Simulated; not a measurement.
# Cu4Sb4S8, BLYP: a self-consistent calculation at fixed positions

Program: an electronic-structure code (development build), plane waves with its own PAW datasets. The cell matches entry 9008011 of the Crystallography Open Database, at 1.028 times its volume per atom.

## Input

Lengths are in Å, energies in eV and positions fractional. Keys for the starting density, mixing and convergence are left out.

```yaml
crystal:
  lattice:
    - [6.07503546, 0.0, 0.0]
    - [0.0, 3.82565771, 0.0]
    - [0.0, 0.0, 14.61742335]
  atoms:
    - { symbol: Cu, position: [0.75, 0.75, 0.175] }
    - { symbol: Cu, position: [0.75, 0.25, 0.675] }
    - { symbol: Cu, position: [0.25, 0.75, 0.325] }
    - { symbol: Cu, position: [0.25, 0.25, 0.825] }
    - { symbol: Sb, position: [0.228, 0.25, 0.0625] }
    - { symbol: Sb, position: [0.272, 0.75, 0.5625] }
    - { symbol: Sb, position: [0.728, 0.25, 0.4375] }
    - { symbol: Sb, position: [0.772, 0.75, 0.9375] }
    - { symbol: S, position: [0.625, 0.25, 0.097] }
    - { symbol: S, position: [0.875, 0.75, 0.597] }
    - { symbol: S, position: [0.125, 0.25, 0.403] }
    - { symbol: S, position: [0.375, 0.75, 0.903] }
    - { symbol: S, position: [0.125, 0.75, 0.175] }
    - { symbol: S, position: [0.375, 0.25, 0.675] }
    - { symbol: S, position: [0.625, 0.75, 0.325] }
    - { symbol: S, position: [0.875, 0.25, 0.825] }
kpoints:
  mp_grid: { grid: [3, 5, 2], shift: [0.5, 0.5, 0.5] }
magnetization:
  spin_polarized: false
scf:
  occupations: { method: fermi_dirac }
  lower_state_search: "off"
hamiltonian:
  pseudopotentials: { kind: paw }
  xc: blyp
basis:
  ecutwfc: 420
```

## Result

- Free energy: -59798.4689 eV per cell, -3737.4043 eV per atom (its zero depends on the PAW datasets)
- Energy extrapolated to zero smearing: -59798.4659 eV per cell
- Valence electrons: 184
- k-points at the start of the run: 6
- Spin: not polarised

Electrons near each atom are the smooth valence density's integral over a sphere (radii in Å: Cu 1.40, Sb 1.40, S 1.32). The spheres may overlap, only waves up to 11 Å⁻¹ are summed, and the values aren't ionic charges.

| Atom | Electrons |
|---|---|
| Cu 1 | 18.70 |
| Cu 2 | 18.70 |
| Cu 3 | 18.70 |
| Cu 4 | 18.70 |
| Sb 5 | 12.97 |
| Sb 6 | 12.97 |
| Sb 7 | 12.97 |
| Sb 8 | 12.97 |
| S 9 | 5.40 |
| S 10 | 5.40 |
| S 11 | 5.40 |
| S 12 | 5.40 |
| S 13 | 5.41 |
| S 14 | 5.41 |
| S 15 | 5.41 |
| S 16 | 5.41 |

Long-wave Fourier components of the smooth valence density, as its integral over the cell times exp(-iG·r), in electrons:

| h k l | d, Å | Re | Im |
|---|---|---|---|
| 0 0 2 | 7.309 | -9.71 | 0.00 |
| 1 0 1 | 5.610 | 1.35 | 0.00 |
| 1 0 -1 | 5.610 | 1.35 | 0.00 |
| 1 0 2 | 4.672 | 23.8 | 0.00 |
| 1 0 -2 | 4.672 | -23.8 | 0.00 |
| 1 0 3 | 3.801 | -5.11 | 0.00 |
| 1 0 -3 | 3.801 | -5.11 | 0.00 |
| 0 1 1 | 3.701 | 45.2 | 0.00 |
| 0 1 -1 | 3.701 | -45.2 | 0.00 |
| 0 0 4 | 3.654 | -34.1 | 0.00 |
| 1 1 1 | 3.161 | -50.4 | 0.00 |
| 1 1 -1 | 3.161 | -50.4 | 0.00 |
| 1 -1 1 | 3.161 | 50.4 | 0.00 |
| 1 -1 -1 | 3.161 | 50.4 | 0.00 |

This state isn't known to be the ground state.
